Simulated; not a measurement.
# Rb3Cl6Hf, RPBE: a self-consistent calculation at fixed positions

Program: an electronic-structure code (development build), plane waves with its own PAW datasets. The cell is a known structure type with other elements put in, then strained and with its atoms displaced. It was generated, and needn't be a real material.

## Input

Lengths are in Å, energies in eV and positions fractional. Keys for the starting density, mixing and convergence are left out.

```yaml
crystal:
  lattice:
    - [-0.084534, 5.539842, 5.513552]
    - [5.488222, 0.019526, 5.409491]
    - [5.541213, 5.488773, -0.033466]
  atoms:
    - { symbol: Rb, position: [0.204037, 0.264873, 0.274909] }
    - { symbol: Rb, position: [0.734877, 0.785802, 0.75564] }
    - { symbol: Rb, position: [0.503262, 0.470721, 0.486753] }
    - { symbol: Cl, position: [0.262533, 0.781476, 0.728462] }
    - { symbol: Cl, position: [0.785402, 0.258994, 0.733781] }
    - { symbol: Cl, position: [0.756045, 0.266084, 0.209472] }
    - { symbol: Cl, position: [0.217587, 0.774035, 0.247501] }
    - { symbol: Cl, position: [0.773109, 0.729009, 0.277015] }
    - { symbol: Cl, position: [0.226176, 0.219881, 0.765903] }
    - { symbol: Hf, position: [0.996594, 0.015253, 0.008212] }
kpoints:
  mp_grid: { grid: [3, 3, 3], shift: [0.0, 0.5, 0.5] }
magnetization:
  spin_polarized: false
scf:
  occupations: { method: fermi_dirac }
  lower_state_search: "off"
hamiltonian:
  pseudopotentials: { kind: paw }
  xc: rpbe
basis:
  ecutwfc: 420
```

## Result

- Free energy: -32072.4228 eV per cell, -3207.2423 eV per atom (its zero depends on the PAW datasets)
- Energy extrapolated to zero smearing: -32072.3020 eV per cell
- Valence electrons: 95
- k-points at the start of the run: 14
- Spin: not polarised

Electrons near each atom are the smooth valence density's integral over a sphere (radii in Å: Rb 1.40, Cl 1.28, Hf 1.40). The spheres may overlap, only waves up to 11 Å⁻¹ are summed, and the values aren't ionic charges.

| Atom | Electrons |
|---|---|
| Rb 1 | 7.43 |
| Rb 2 | 7.43 |
| Rb 3 | 7.58 |
| Cl 4 | 6.21 |
| Cl 5 | 6.25 |
| Cl 6 | 6.30 |
| Cl 7 | 6.27 |
| Cl 8 | 6.23 |
| Cl 9 | 6.32 |
| Hf 10 | 23.82 |

Long-wave Fourier components of the smooth valence density, as its integral over the cell times exp(-iG·r), in electrons:

| h k l | d, Å | Re | Im |
|---|---|---|---|
| 1 0 0 | 6.458 | 21.5 | 0.90 |
| 0 0 1 | 6.378 | 14.8 | -1.50 |
| 1 1 1 | 6.328 | 20.1 | -4.42 |
| 0 1 0 | 6.297 | 18.3 | -3.66 |
| 0 1 1 | 5.556 | 27.4 | 1.17 |
| 1 0 1 | 5.504 | 27.2 | -2.06 |
| 1 1 0 | 5.477 | 27.3 | -6.60 |
| 1 0 -1 | 3.950 | 26.4 | 4.46 |
| 1 -1 0 | 3.921 | 26.1 | 1.75 |
| 2 1 1 | 3.907 | 27.2 | 0.16 |
| 1 1 2 | 3.900 | 26.0 | -6.22 |
| 0 1 -1 | 3.858 | 26.4 | -5.43 |
| 1 2 1 | 3.853 | 25.7 | -6.14 |
| 1 -1 -1 | 3.375 | 15.4 | 4.29 |

This state isn't known to be the ground state.
